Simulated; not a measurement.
# Re2Si4, LDA with spin-orbit coupling: a self-consistent calculation at fixed positions

Program: an electronic-structure code (development build), plane waves with its own PAW datasets. The cell is a known structure type with other elements put in, at an estimated volume. It was generated, and needn't be a real material.

## Input

Lengths are in Å, energies in eV and positions fractional. Keys for the starting density, mixing and convergence are left out.

```yaml
crystal:
  lattice:
    - [1.727021, 2.991284, 0.0]
    - [-1.727021, 2.991284, 0.0]
    - [0.0, 0.0, 8.906664]
  atoms:
    - { symbol: Re, position: [0.3333, 0.3334, 0.25], spin: 2, spin_axis: [0.0, 0.0, 1.0] }
    - { symbol: Re, position: [0.6666, 0.6667, 0.75], spin: 2, spin_axis: [0.0, 0.0, 1.0] }
    - { symbol: Si, position: [0.3333, 0.3334, 0.548] }
    - { symbol: Si, position: [0.6666, 0.6667, 0.048] }
    - { symbol: Si, position: [0.3333, 0.3334, 0.952] }
    - { symbol: Si, position: [0.6667, 0.6667, 0.452] }
kpoints:
  mp_grid: { grid: [6, 6, 2], shift: [0.0, 0.0, 0.0] }
magnetization:
  noncollinear: true
  spin_orbit: true
scf:
  occupations: { method: fermi_dirac, width: 0.0122 }
hamiltonian:
  pseudopotentials: { kind: paw_fr }
  xc: lda
basis:
  ecutwfc: 420
```

## Result

- Free energy: -23697.1880 eV per cell, -3949.5313 eV per atom (its zero depends on the PAW datasets)
- Energy extrapolated to zero smearing: -23697.1855 eV per cell
- Valence electrons: 46
- k-points at the start of the run: 72
- Spin: spinor wavefunctions
- Total spin moment of the cell: about (0.0, 0.0, 0.5) μB

Electrons near each atom are the smooth valence density's integral over a sphere (radii in Å: Re 1.40, Si 1.40). The spheres may overlap, only waves up to 11 Å⁻¹ are summed, and the values aren't ionic charges. The spin moments are the program's own, under a smooth weight round each atom that overlaps its neighbours', so an atom can show some of a neighbour's spin and they needn't add up to the total.

| Atom | Electrons | Spin moment (x, y, z), μB |
|---|---|---|
| Re 1 | 13.54 | 0.00, 0.00, 0.15 |
| Re 2 | 13.54 | 0.00, 0.00, 0.15 |
| Si 3 | 4.16 | 0.00, 0.00, 0.03 |
| Si 4 | 4.16 | 0.00, 0.00, 0.03 |
| Si 5 | 4.16 | 0.00, 0.00, 0.03 |
| Si 6 | 4.16 | 0.00, 0.00, 0.03 |

Long-wave Fourier components of the smooth valence density, as the integral over the cell of the density times exp(-iG·r), in electrons:

| h k l | d, Å | Re | Im |
|---|---|---|---|
| 0 0 2 | 4.453 | -15.1 | 0.00 |
| 0 1 0 | 2.991 | -10.4 | 0.00 |
| 1 0 0 | 2.991 | -10.4 | 0.00 |
| 1 1 0 | 2.991 | -10.4 | 0.00 |
| 0 1 1 | 2.836 | -12.4 | 0.00 |
| 0 1 -1 | 2.836 | 12.4 | 0.00 |
| 1 0 1 | 2.836 | -12.4 | 0.00 |
| 1 0 -1 | 2.836 | 12.4 | 0.00 |
| 1 1 1 | 2.836 | 12.4 | 0.00 |
| 1 1 -1 | 2.836 | -12.4 | 0.00 |
| 0 1 2 | 2.483 | 5.46 | 0.00 |
| 0 1 -2 | 2.483 | 5.46 | 0.00 |
| 1 0 2 | 2.483 | 5.46 | 0.00 |
| 1 0 -2 | 2.483 | 5.46 | 0.00 |

This state isn't known to be the ground state.
